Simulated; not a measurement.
# Tb4Pt4Ga4, PBE: a self-consistent calculation at fixed positions

Program: an electronic-structure code (development build), plane waves with its own PAW datasets. The cell matches entry 1528014 of the Crystallography Open Database, at 1.024 times its volume per atom.

## Input

Lengths are in Å, energies in eV and positions fractional. Keys for the starting density, mixing and convergence are left out.

```yaml
crystal:
  lattice:
    - [6.942037, 0.0, 0.0]
    - [0.0, 4.434154, 0.0]
    - [0.0, 0.0, 7.681903]
  atoms:
    - { symbol: Tb, position: [0.975, 0.25, 0.697] }
    - { symbol: Tb, position: [0.525, 0.75, 0.197] }
    - { symbol: Tb, position: [0.475, 0.25, 0.803] }
    - { symbol: Tb, position: [0.025, 0.75, 0.303] }
    - { symbol: Pt, position: [0.215, 0.25, 0.107] }
    - { symbol: Pt, position: [0.285, 0.75, 0.607] }
    - { symbol: Pt, position: [0.715, 0.25, 0.393] }
    - { symbol: Pt, position: [0.785, 0.75, 0.893] }
    - { symbol: Ga, position: [0.327, 0.25, 0.415] }
    - { symbol: Ga, position: [0.173, 0.75, 0.915] }
    - { symbol: Ga, position: [0.827, 0.25, 0.085] }
    - { symbol: Ga, position: [0.673, 0.75, 0.585] }
kpoints:
  mp_grid: { grid: [3, 4, 3], shift: [0.5, 0.5, 0.0] }
magnetization:
  spin_polarized: false
scf:
  occupations: { method: fermi_dirac }
  lower_state_search: "off"
hamiltonian:
  pseudopotentials: { kind: paw }
  xc: pbe
basis:
  ecutwfc: 420
```

## Result

- Free energy: -104991.4621 eV per cell, -8749.2885 eV per atom (its zero depends on the PAW datasets)
- Energy extrapolated to zero smearing: -104989.8404 eV per cell
- Valence electrons: 200
- k-points at the start of the run: 8
- Spin: not polarised

Electrons near each atom are the smooth valence density's integral over a sphere (radii in Å: Tb 1.40, Pt 1.40, Ga 1.40). The spheres may overlap, only waves up to 11 Å⁻¹ are summed, and the values aren't ionic charges.

| Atom | Electrons |
|---|---|
| Tb 1 | 16.96 |
| Tb 2 | 16.96 |
| Tb 3 | 16.96 |
| Tb 4 | 16.96 |
| Pt 5 | 17.10 |
| Pt 6 | 17.10 |
| Pt 7 | 17.10 |
| Pt 8 | 17.10 |
| Ga 9 | 12.23 |
| Ga 10 | 12.23 |
| Ga 11 | 12.23 |
| Ga 12 | 12.23 |

Long-wave Fourier components of the smooth valence density, as its integral over the cell times exp(-iG·r), in electrons:

| h k l | d, Å | Re | Im |
|---|---|---|---|
| 1 0 1 | 5.151 | 8.18 | 0.00 |
| 1 0 -1 | 5.151 | 8.18 | 0.00 |
| 0 0 2 | 3.841 | -11.7 | 0.00 |
| 0 1 1 | 3.840 | -1.81 | 0.00 |
| 0 1 -1 | 3.840 | 1.81 | 0.00 |
| 2 0 0 | 3.471 | -17.7 | 0.00 |
| 1 0 2 | 3.361 | -10.9 | 0.00 |
| 1 0 -2 | 3.361 | 10.9 | 0.00 |
| 1 1 1 | 3.360 | -9.79 | 0.00 |
| 1 1 -1 | 3.360 | -9.79 | 0.00 |
| 1 -1 1 | 3.360 | 9.79 | 0.00 |
| 1 -1 -1 | 3.360 | 9.79 | 0.00 |
| 2 0 1 | 3.163 | -10.6 | 0.00 |
| 2 0 -1 | 3.163 | 10.6 | 0.00 |

This state isn't known to be the ground state.
